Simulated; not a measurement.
# Er4S8Ge2, r2SCAN: a self-consistent calculation at fixed positions

Program: an electronic-structure code (development build), plane waves with its own PAW datasets. The cell is a known structure type with other elements put in, then strained and with its atoms displaced. It was generated, and needn't be a real material.

## Input

Lengths are in Å, energies in eV and positions fractional. Keys for the starting density, mixing and convergence are left out.

```yaml
crystal:
  lattice:
    - [6.643546, 0.002916, -0.038857]
    - [0.002954, 6.607603, -0.045862]
    - [-2.536749, -0.052992, 7.44365]
  atoms:
    - { symbol: Er, position: [0.719433, 0.229453, 0.045583] }
    - { symbol: Er, position: [0.27681, 0.711931, 0.945763] }
    - { symbol: Er, position: [0.753118, 0.217443, 0.566089] }
    - { symbol: Er, position: [0.258723, 0.703703, 0.432819] }
    - { symbol: S, position: [0.086142, 0.271095, 0.382567] }
    - { symbol: S, position: [0.9174, 0.775613, 0.619339] }
    - { symbol: S, position: [0.09619, 0.287301, 0.921305] }
    - { symbol: S, position: [0.9119, 0.798352, 0.083922] }
    - { symbol: S, position: [0.506638, 0.497795, 0.268015] }
    - { symbol: S, position: [0.477624, 0.001491, 0.727594] }
    - { symbol: Ge, position: [0.274819, 0.243564, 0.197291] }
    - { symbol: Ge, position: [0.719807, 0.744451, 0.805597] }
    - { symbol: S, position: [0.493258, 0.986035, 0.263669] }
    - { symbol: S, position: [0.528032, 0.482047, 0.743203] }
kpoints:
  mp_grid: { grid: [3, 3, 3], shift: [0.0, 0.5, 0.5] }
magnetization:
  spin_polarized: false
scf:
  occupations: { method: fermi_dirac }
  lower_state_search: standard
hamiltonian:
  pseudopotentials: { kind: paw }
  xc: r2scan
basis:
  ecutwfc: 500
```

## Result

- Free energy: -64259.6671 eV per cell, -4589.9762 eV per atom (its zero depends on the PAW datasets)
- Energy extrapolated to zero smearing: -64258.8929 eV per cell
- Valence electrons: 164
- k-points at the start of the run: 14
- Spin: not polarised

Electrons near each atom are the smooth valence density's integral over a sphere (radii in Å: Er 1.40, S 1.32, Ge 1.40). The spheres may overlap, only waves up to 11 Å⁻¹ are summed, and the values aren't ionic charges.

| Atom | Electrons |
|---|---|
| Er 1 | 19.92 |
| Er 2 | 19.92 |
| Er 3 | 19.93 |
| Er 4 | 19.92 |
| S 5 | 5.39 |
| S 6 | 5.35 |
| S 7 | 5.47 |
| S 8 | 5.42 |
| S 9 | 5.48 |
| S 10 | 5.40 |
| Ge 11 | 13.58 |
| Ge 12 | 13.52 |
| S 13 | 5.45 |
| S 14 | 5.55 |

Long-wave Fourier components of the smooth valence density, as its integral over the cell times exp(-iG·r), in electrons:

| h k l | d, Å | Re | Im |
|---|---|---|---|
| 0 0 1 | 7.428 | 9.52 | 0.72 |
| 0 1 0 | 6.607 | -3.18 | -1.16 |
| 1 0 0 | 6.276 | -14.8 | -0.26 |
| 1 0 -1 | 5.829 | 23.2 | 0.07 |
| 0 1 -1 | 4.971 | 19.3 | -0.65 |
| 0 1 1 | 4.903 | -20.4 | 0.35 |
| 1 -1 0 | 4.559 | -36.6 | 15.4 |
| 1 1 0 | 4.542 | 38.4 | 13.6 |
| 1 1 -1 | 4.387 | -10.3 | -1.15 |
| 1 -1 -1 | 4.355 | 9.42 | -2.03 |
| 1 0 1 | 4.167 | -29.1 | 0.42 |
| 1 0 -2 | 3.787 | -21.8 | 2.67 |
| 0 0 2 | 3.714 | 22.2 | 1.91 |
| 1 -1 1 | 3.541 | 4.35 | -3.37 |

This state isn't known to be the ground state.
